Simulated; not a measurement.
# Be, r2SCAN: a self-consistent calculation at fixed positions

Program: an electronic-structure code (development build), plane waves with its own PAW datasets. The cell is a known structure type with other elements put in, at an estimated volume. It was generated, and needn't be a real material.

## Input

Lengths are in Å, energies in eV and positions fractional. Keys for the starting density, mixing and convergence are left out.

```yaml
crystal:
  lattice:
    - [-1.373867, 1.373867, 1.133396]
    - [1.373867, -1.373867, 1.133396]
    - [1.373867, 1.373867, -1.133396]
  atoms:
    - { symbol: Be, position: [0.0, 0.0, 0.0] }
kpoints:
  mp_grid: { grid: [10, 10, 9], shift: [0.0, 0.0, 0.5] }
magnetization:
  spin_polarized: false
scf:
  occupations: { method: fermi_dirac, width: 0.0112 }
  lower_state_search: "off"
hamiltonian:
  pseudopotentials: { kind: paw }
  xc: r2scan
basis:
  ecutwfc: 500
```

## Result

- Free energy: -93.1749 eV per cell, -93.1749 eV per atom (its zero depends on the PAW datasets)
- Energy extrapolated to zero smearing: -93.1749 eV per cell
- Valence electrons: 2
- k-points at the start of the run: 251
- Spin: not polarised

Electrons near each atom are the smooth valence density's integral over a sphere (radii in Å: Be 1.31). The spheres may overlap, only waves up to 11 Å⁻¹ are summed, and the values aren't ionic charges.

| Atom | Electrons |
|---|---|
| Be 1 | 2.22 |

Long-wave Fourier components of the smooth valence density, as its integral over the cell times exp(-iG·r), in electrons:

| h k l | d, Å | Re | Im |
|---|---|---|---|
| 0 1 0 | 1.749 | -0.06 | 0.00 |
| 0 1 -1 | 1.749 | -0.06 | 0.00 |
| 1 0 0 | 1.749 | -0.06 | 0.00 |
| 1 0 -1 | 1.749 | -0.06 | 0.00 |
| 1 -1 1 | 1.374 | -0.04 | 0.00 |
| 1 -1 -1 | 1.374 | -0.04 | 0.00 |
| 1 1 -1 | 1.133 | -0.04 | 0.00 |
| 0 1 1 | 1.080 | -0.02 | 0.00 |
| 0 1 -2 | 1.080 | -0.02 | 0.00 |
| 1 0 1 | 1.080 | -0.02 | 0.00 |
| 1 0 -2 | 1.080 | -0.02 | 0.00 |
| 1 -2 0 | 1.080 | -0.02 | 0.00 |
| 1 -2 1 | 1.080 | -0.02 | 0.00 |
| 2 -1 0 | 1.080 | -0.02 | 0.00 |

This state isn't known to be the ground state.
